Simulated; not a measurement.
# Fe2As4, a composed functional +U: a self-consistent calculation at fixed positions

Program: an electronic-structure code (development build), plane waves with its own PAW datasets. The cell is a known structure type with other elements put in, then strained and with its atoms displaced. It was generated, and needn't be a real material.

## Input

Lengths are in Å, energies in eV and positions fractional. Keys for the starting density, mixing and convergence are left out.

```yaml
crystal:
  lattice:
    - [5.420546, 0.017279, -0.008506]
    - [0.019367, 6.070604, 0.039216]
    - [-0.004662, 0.019179, 2.981589]
  atoms:
    - { symbol: Fe, position: [0.013018, 0.992377, 0.022552] }
    - { symbol: Fe, position: [0.518384, 0.488924, 0.510279] }
    - { symbol: As, position: [0.186508, 0.356699, 0.980983] }
    - { symbol: As, position: [0.803334, 0.625525, 0.00667] }
    - { symbol: As, position: [0.708828, 0.133885, 0.536741] }
    - { symbol: As, position: [0.314057, 0.863058, 0.504668] }
kpoints:
  mp_grid: { grid: [4, 3, 6], shift: [0.0, 0.0, 0.5] }
magnetization:
  spin_polarized: false
scf:
  occupations: { method: cold, width: 0.0221 }
  lower_state_search: "off"
hamiltonian:
  pseudopotentials: { kind: paw }
  xc: { exchange: { rpbe: 0.18, rpw86: 0.82 }, correlation: lyp }
  hubbard:
    projectors: all-electron-ortho-atomic
    sites: [{ species: Fe, l: d, u: 2.57, j: 0.94 }]
basis:
  ecutwfc: 420
```

## Result

- Free energy: -28536.7864 eV per cell, -4756.1311 eV per atom (its zero depends on the PAW datasets)
- Energy extrapolated to zero smearing: -28536.7865 eV per cell
- Valence electrons: 92
- k-points at the start of the run: 36
- Spin: not polarised

Electrons near each atom are the smooth valence density's integral over a sphere (radii in Å: Fe 1.40, As 1.40). The spheres may overlap, only waves up to 11 Å⁻¹ are summed, and the values aren't ionic charges.

| Atom | Electrons |
|---|---|
| Fe 1 | 16.21 |
| Fe 2 | 16.17 |
| As 3 | 14.12 |
| As 4 | 14.23 |
| As 5 | 14.19 |
| As 6 | 14.17 |

Eigenvalues of the Hubbard occupation matrices (for one spin):

- Fe 1 3d: 0.48 0.61 0.68 0.88 0.90
- Fe 2 3d: 0.48 0.61 0.67 0.88 0.90

Long-wave Fourier components of the smooth valence density, as its integral over the cell times exp(-iG·r), in electrons:

| h k l | d, Å | Re | Im |
|---|---|---|---|
| 0 1 0 | 6.070 | -0.08 | -1.13 |
| 1 0 0 | 5.420 | 0.95 | 1.39 |
| 1 1 0 | 4.056 | 16.1 | -3.73 |
| 1 -1 0 | 4.030 | 15.1 | -2.64 |
| 0 2 0 | 3.035 | 18.0 | 2.37 |
| 0 0 1 | 2.981 | 0.10 | 2.49 |
| 2 0 0 | 2.710 | -7.37 | -3.03 |
| 0 1 1 | 2.690 | -0.41 | -0.74 |
| 0 1 -1 | 2.663 | -5.66 | 1.33 |
| 1 2 0 | 2.655 | 34.1 | 1.28 |
| 1 -2 0 | 2.641 | -33.9 | 3.73 |
| 1 0 -1 | 2.616 | 34.1 | 0.49 |
| 1 0 1 | 2.609 | 32.8 | -4.56 |
| 2 1 0 | 2.481 | -17.1 | 2.75 |

This state isn't known to be the ground state.
